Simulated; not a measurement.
# Sn2O9CaSi, r2SCAN: a self-consistent calculation at fixed positions

Program: an electronic-structure code (development build), plane waves with its own PAW datasets. The system is an isolated atom, molecule or cluster in a periodic box.

## Input

Lengths are in Å, energies in eV and positions fractional. Keys for the starting density, mixing and convergence are left out.

```yaml
crystal:
  lattice:
    - [13.616338, 0.0, 0.0]
    - [0.0, 13.337086, 0.0]
    - [0.0, 0.0, 13.175054]
  atoms:
    - { symbol: Sn, position: [0.609307272, 0.6469138, 0.341966241] }
    - { symbol: O, position: [0.687119674, 0.385552211, 0.409399115] }
    - { symbol: O, position: [0.478363188, 0.572120377, 0.360449493] }
    - { symbol: O, position: [0.674735161, 0.600790161, 0.486458702] }
    - { symbol: Ca, position: [0.532174173, 0.500931013, 0.532875449] }
    - { symbol: O, position: [0.573722205, 0.526811984, 0.6766401] }
    - { symbol: O, position: [0.63214103, 0.339427609, 0.600250828] }
    - { symbol: Si, position: [0.456971216, 0.463144388, 0.3233599] }
    - { symbol: Sn, position: [0.363044171, 0.319431413, 0.500864467] }
    - { symbol: O, position: [0.458795837, 0.375966505, 0.406369899] }
    - { symbol: O, position: [0.406858942, 0.41630179, 0.618211971] }
    - { symbol: O, position: [0.479528476, 0.680568587, 0.590267707] }
    - { symbol: O, position: [0.312880326, 0.597741554, 0.510121051] }
kpoints:
  mp_grid: { grid: [1, 1, 1], shift: [0.0, 0.0, 0.0] }
magnetization:
  spin_polarized: false
scf:
  occupations: { method: fermi_dirac }
  lower_state_search: "off"
hamiltonian:
  pseudopotentials: { kind: paw }
  xc: r2scan
basis:
  ecutwfc: 500
```

## Result

- Free energy: -19621.5330 eV per cell, -1509.3487 eV per atom (its zero depends on the PAW datasets)
- Energy extrapolated to zero smearing: -19621.0439 eV per cell
- Valence electrons: 96
- k-points at the start of the run: 1
- Spin: not polarised

Electrons near each atom are the smooth valence density's integral over a sphere (radii in Å: Sn 1.40, O 0.95, Ca 1.40, Si 1.40). The spheres may overlap, only waves up to 11 Å⁻¹ are summed, and the values aren't ionic charges.

| Atom | Electrons |
|---|---|
| Sn 1 | 12.08 |
| O 2 | 5.12 |
| O 3 | 5.86 |
| O 4 | 5.37 |
| Ca 5 | 8.71 |
| O 6 | 5.24 |
| O 7 | 5.11 |
| Si 8 | 5.34 |
| Sn 9 | 12.25 |
| O 10 | 5.89 |
| O 11 | 5.43 |
| O 12 | 5.12 |
| O 13 | 5.11 |

Long-wave Fourier components of the smooth valence density, as its integral over the cell times exp(-iG·r), in electrons:

| h k l | d, Å | Re | Im |
|---|---|---|---|
| 1 0 0 | 13.616 | -71.0 | 5.41 |
| 0 1 0 | 13.337 | -67.3 | -2.33 |
| 0 0 1 | 13.175 | -74.1 | -7.02 |
| 1 1 0 | 9.528 | 40.5 | -5.60 |
| 1 -1 0 | 9.528 | 60.8 | -5.71 |
| 1 0 1 | 9.468 | 58.9 | 3.99 |
| 1 0 -1 | 9.468 | 47.6 | -5.03 |
| 0 1 1 | 9.373 | 57.8 | 9.95 |
| 0 1 -1 | 9.373 | 44.5 | 1.41 |
| 1 1 1 | 7.721 | -37.7 | 1.86 |
| 1 1 -1 | 7.721 | -22.0 | -2.96 |
| 1 -1 1 | 7.721 | -43.0 | -2.21 |
| 1 -1 -1 | 7.721 | -46.5 | 13.7 |
| 2 0 0 | 6.808 | 20.5 | -5.39 |

This state isn't known to be the ground state.
